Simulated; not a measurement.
# Pr4InGe4Ni2, a composed functional: a self-consistent calculation at fixed positions

Program: an electronic-structure code (development build), plane waves with its own PAW datasets. The cell is a known structure type with other elements put in, at an estimated volume. It was generated, and needn't be a real material.

## Input

Lengths are in Å, energies in eV and positions fractional. Keys for the starting density, mixing and convergence are left out.

```yaml
crystal:
  lattice:
    - [0.0, 4.359191, 0.0]
    - [7.963535, -2.179595, 0.0]
    - [2.305598, 0.0, -6.87675]
  atoms:
    - { symbol: Pr, position: [0.4094, 0.8188, 0.38885] }
    - { symbol: Pr, position: [0.5906, 0.1812, 0.61115] }
    - { symbol: Pr, position: [0.3447, 0.6894, 0.93666] }
    - { symbol: Pr, position: [0.6553, 0.3106, 0.06334] }
    - { symbol: In, position: [0.0, 0.0, 0.0] }
    - { symbol: Ge, position: [0.20088, 0.40176, 0.7371] }
    - { symbol: Ge, position: [0.79912, 0.59824, 0.2629] }
    - { symbol: Ge, position: [0.06519, 0.13038, 0.33771] }
    - { symbol: Ge, position: [0.93481, 0.86962, 0.66229] }
    - { symbol: Ni, position: [0.21809, 0.43618, 0.3616] }
    - { symbol: Ni, position: [0.78191, 0.56382, 0.6384] }
kpoints:
  mp_grid: { grid: [4, 3, 3], shift: [0.0, 0.0, 0.0] }
magnetization:
  spin_polarized: false
scf:
  occupations: { method: gaussian, width: 0.0313 }
  lower_state_search: standard
hamiltonian:
  pseudopotentials: { kind: paw }
  xc: { exchange: r2scan, correlation: pbe }
basis:
  ecutwfc: 500
```

## Result

- Free energy: -62303.4461 eV per cell, -5663.9496 eV per atom (its zero depends on the PAW datasets)
- Energy extrapolated to zero smearing: -62303.4352 eV per cell
- Valence electrons: 157
- k-points at the start of the run: 19
- Spin: not polarised

Electrons near each atom are the smooth valence density's integral over a sphere (radii in Å: Pr 1.40, In 1.40, Ge 1.40, Ni 1.38). The spheres may overlap, only waves up to 11 Å⁻¹ are summed, and the values aren't ionic charges.

| Atom | Electrons |
|---|---|
| Pr 1 | 10.43 |
| Pr 2 | 10.43 |
| Pr 3 | 10.40 |
| Pr 4 | 10.40 |
| In 5 | 11.45 |
| Ge 6 | 13.09 |
| Ge 7 | 13.09 |
| Ge 8 | 13.15 |
| Ge 9 | 13.15 |
| Ni 10 | 17.61 |
| Ni 11 | 17.61 |

Long-wave Fourier components of the smooth valence density, as its integral over the cell times exp(-iG·r), in electrons:

| h k l | d, Å | Re | Im |
|---|---|---|---|
| 0 1 0 | 7.551 | -22.3 | 0.00 |
| 0 0 1 | 6.877 | -22.7 | 0.00 |
| 0 1 1 | 6.150 | 3.48 | 0.00 |
| 0 1 -1 | 4.431 | 17.2 | 0.00 |
| 1 -1 0 | 4.188 | 20.9 | 0.00 |
| 1 0 0 | 4.188 | 20.9 | 0.00 |
| 0 2 1 | 3.869 | -18.4 | 0.00 |
| 0 2 0 | 3.775 | 15.5 | 0.00 |
| 1 -1 -1 | 3.726 | -13.5 | 0.00 |
| 1 0 1 | 3.726 | -13.5 | 0.00 |
| 0 1 2 | 3.589 | 23.0 | 0.00 |
| 1 -1 1 | 3.445 | 5.19 | 0.00 |
| 1 0 -1 | 3.445 | 5.18 | 0.00 |
| 0 0 2 | 3.438 | -15.1 | 0.00 |

This state isn't known to be the ground state.
